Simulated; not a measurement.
# PLa, r2SCAN: a self-consistent calculation at fixed positions

Program: an electronic-structure code (development build), plane waves with its own PAW datasets. The cell is a known structure type with other elements put in, then strained and with its atoms displaced. It was generated, and needn't be a real material.

## Input

Lengths are in Å, energies in eV and positions fractional. Keys for the starting density, mixing and convergence are left out.

```yaml
crystal:
  lattice:
    - [0.056987, 3.013983, 3.038911]
    - [3.094798, 0.028081, 3.067817]
    - [3.07631, 3.024401, 0.04657]
  atoms:
    - { symbol: P, position: [0.005043, 0.002133, 0.982272] }
    - { symbol: La, position: [0.499566, 0.504357, 0.507706] }
kpoints:
  mp_grid: { grid: [5, 5, 5], shift: [0.5, 0.5, 0.0] }
magnetization:
  spin_polarized: false
scf:
  occupations: { method: fermi_dirac }
  lower_state_search: "off"
hamiltonian:
  pseudopotentials: { kind: paw }
  xc: r2scan
basis:
  ecutwfc: 500
```

## Result

- Free energy: -7027.4724 eV per cell, -3513.7362 eV per atom (its zero depends on the PAW datasets)
- Energy extrapolated to zero smearing: -7027.4711 eV per cell
- Valence electrons: 16
- k-points at the start of the run: 63
- Spin: not polarised

Electrons near each atom are the smooth valence density's integral over a sphere (radii in Å: P 1.39, La 1.40). The spheres may overlap, only waves up to 11 Å⁻¹ are summed, and the values aren't ionic charges.

| Atom | Electrons |
|---|---|
| P 1 | 4.56 |
| La 2 | 8.15 |

Long-wave Fourier components of the smooth valence density, as its integral over the cell times exp(-iG·r), in electrons:

| h k l | d, Å | Re | Im |
|---|---|---|---|
| 1 1 1 | 3.550 | -2.53 | 0.56 |
| 0 1 0 | 3.506 | -2.51 | 0.10 |
| 0 0 1 | 3.478 | -2.51 | 0.53 |
| 1 0 0 | 3.462 | -2.49 | -0.09 |
| 0 1 1 | 3.056 | 6.03 | -0.10 |
| 1 1 0 | 3.029 | 5.94 | -0.19 |
| 1 0 1 | 3.005 | 5.84 | -0.02 |
| 1 2 1 | 2.179 | 2.42 | -0.17 |
| 1 1 2 | 2.156 | 2.30 | -0.14 |
| 2 1 1 | 2.139 | 2.25 | -0.11 |
| 1 -1 0 | 2.129 | 2.21 | 0.05 |
| 0 1 -1 | 2.127 | 2.20 | -0.02 |
| 1 0 -1 | 2.125 | 2.20 | 0.03 |
| 1 2 2 | 1.859 | -1.01 | 0.17 |

This state isn't known to be the ground state.
